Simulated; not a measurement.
# Si2Mo2Y2, PBEsol: a self-consistent calculation at fixed positions

Program: an electronic-structure code (development build), plane waves with its own PAW datasets. The cell is a known structure type with other elements put in, at an estimated volume. It was generated, and needn't be a real material.

## Input

Lengths are in Å, energies in eV and positions fractional. Keys for the starting density, mixing and convergence are left out.

```yaml
crystal:
  lattice:
    - [-2.23639, 3.572019, 3.85125]
    - [4.47278, 0.0, 0.0]
    - [2.23639, 3.572019, -3.85125]
  atoms:
    - { symbol: Si, position: [0.656, 0.341, 0.974] }
    - { symbol: Si, position: [0.026, 0.341, 0.344] }
    - { symbol: Mo, position: [0.2275, 0.0057, 0.2161] }
    - { symbol: Mo, position: [0.7839, 0.0057, 0.7725] }
    - { symbol: "Y", position: [0.6371, 0.6371, 0.3629] }
    - { symbol: "Y", position: [0.2077, 0.7077, 0.7923] }
kpoints:
  mp_grid: { grid: [4, 5, 4], shift: [0.0, 0.5, 0.0] }
magnetization:
  spin_polarized: false
scf:
  occupations: { method: fermi_dirac }
  lower_state_search: "off"
hamiltonian:
  pseudopotentials: { kind: paw }
  xc: pbesol
basis:
  ecutwfc: 420
```

## Result

- Free energy: -18628.5343 eV per cell, -3104.7557 eV per atom (its zero depends on the PAW datasets)
- Energy extrapolated to zero smearing: -18628.4190 eV per cell
- Valence electrons: 58
- k-points at the start of the run: 27
- Spin: not polarised

Electrons near each atom are the smooth valence density's integral over a sphere (radii in Å: Si 1.40, Mo 1.40, Y 1.40). The spheres may overlap, only waves up to 11 Å⁻¹ are summed, and the values aren't ionic charges.

| Atom | Electrons |
|---|---|
| Si 1 | 3.43 |
| Si 2 | 3.43 |
| Mo 3 | 12.62 |
| Mo 4 | 12.62 |
| Y 5 | 8.94 |
| Y 6 | 8.92 |

Long-wave Fourier components of the smooth valence density, as its integral over the cell times exp(-iG·r), in electrons:

| h k l | d, Å | Re | Im |
|---|---|---|---|
| 0 0 1 | 5.238 | 1.91 | 0.07 |
| 1 0 0 | 5.238 | 1.91 | -0.07 |
| 0 1 0 | 3.868 | 11.1 | 7.80 |
| 1 -1 -1 | 3.868 | 11.1 | 7.80 |
| 1 0 -1 | 3.851 | 10.8 | -8.03 |
| 0 1 1 | 3.791 | 1.92 | 0.00 |
| 1 -1 0 | 3.791 | 1.92 | 0.00 |
| 1 0 1 | 3.572 | -6.70 | 0.00 |
| 0 1 -1 | 2.702 | 5.88 | -2.93 |
| 1 1 0 | 2.702 | 5.88 | -2.93 |
| 1 -1 -2 | 2.702 | 5.88 | -2.93 |
| 2 -1 -1 | 2.702 | 5.88 | -2.93 |
| 0 1 2 | 2.624 | -15.8 | -8.83 |
| 1 1 1 | 2.624 | -15.8 | 8.83 |

This state isn't known to be the ground state.
